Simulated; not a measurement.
# H8Yb4, r2SCAN: a self-consistent calculation at fixed positions

Program: an electronic-structure code (development build), plane waves with its own PAW datasets. The cell matches entry 2020134 of the Crystallography Open Database, at 0.991 times its volume per atom.

## Input

Lengths are in Å, energies in eV and positions fractional. Keys for the starting density, mixing and convergence are left out.

```yaml
crystal:
  lattice:
    - [5.857987, 0.0, 0.0]
    - [0.0, 3.554676, 0.0]
    - [0.0, 0.0, 6.761363]
  atoms:
    - { symbol: H, position: [0.979, 0.25, 0.675] }
    - { symbol: H, position: [0.521, 0.75, 0.175] }
    - { symbol: H, position: [0.479, 0.25, 0.825] }
    - { symbol: H, position: [0.021, 0.75, 0.325] }
    - { symbol: H, position: [0.358, 0.25, 0.433] }
    - { symbol: H, position: [0.142, 0.75, 0.933] }
    - { symbol: H, position: [0.858, 0.25, 0.067] }
    - { symbol: H, position: [0.642, 0.75, 0.567] }
    - { symbol: Yb, position: [0.243, 0.25, 0.111] }
    - { symbol: Yb, position: [0.257, 0.75, 0.611] }
    - { symbol: Yb, position: [0.743, 0.25, 0.389] }
    - { symbol: Yb, position: [0.757, 0.75, 0.889] }
kpoints:
  mp_grid: { grid: [3, 5, 3], shift: [0.0, 0.5, 0.5] }
magnetization:
  spin_polarized: false
scf:
  occupations: { method: fermi_dirac }
  lower_state_search: standard
hamiltonian:
  pseudopotentials: { kind: paw }
  xc: r2scan
basis:
  ecutwfc: 500
```

## Result

- Free energy: -55359.3188 eV per cell, -4613.2766 eV per atom (its zero depends on the PAW datasets)
- Energy extrapolated to zero smearing: -55359.2696 eV per cell
- Valence electrons: 104
- k-points at the start of the run: 12
- Spin: not polarised

Electrons near each atom are the smooth valence density's integral over a sphere (radii in Å: H 0.66, Yb 1.40). The spheres may overlap, only waves up to 11 Å⁻¹ are summed, and the values aren't ionic charges.

| Atom | Electrons |
|---|---|
| H 1 | 0.64 |
| H 2 | 0.64 |
| H 3 | 0.64 |
| H 4 | 0.64 |
| H 5 | 0.70 |
| H 6 | 0.70 |
| H 7 | 0.70 |
| H 8 | 0.70 |
| Yb 9 | 22.08 |
| Yb 10 | 22.08 |
| Yb 11 | 22.08 |
| Yb 12 | 22.08 |

Long-wave Fourier components of the smooth valence density, as its integral over the cell times exp(-iG·r), in electrons:

| h k l | d, Å | Re | Im |
|---|---|---|---|
| 1 0 1 | 4.427 | 3.14 | 0.00 |
| 1 0 -1 | 4.427 | 3.14 | 0.00 |
| 0 0 2 | 3.381 | 12.8 | 0.00 |
| 0 1 1 | 3.146 | -42.1 | 0.00 |
| 0 1 -1 | 3.146 | 42.1 | 0.00 |
| 2 0 0 | 2.929 | -62.6 | 0.00 |
| 1 0 2 | 2.928 | -61.9 | 0.00 |
| 1 0 -2 | 2.928 | 61.9 | 0.00 |
| 1 1 1 | 2.772 | -46.2 | 0.00 |
| 1 1 -1 | 2.772 | -46.2 | 0.00 |
| 1 -1 1 | 2.772 | 46.2 | 0.00 |
| 1 -1 -1 | 2.772 | 46.2 | 0.00 |
| 2 0 1 | 2.688 | -2.92 | 0.00 |
| 2 0 -1 | 2.688 | 2.92 | 0.00 |

This state isn't known to be the ground state.
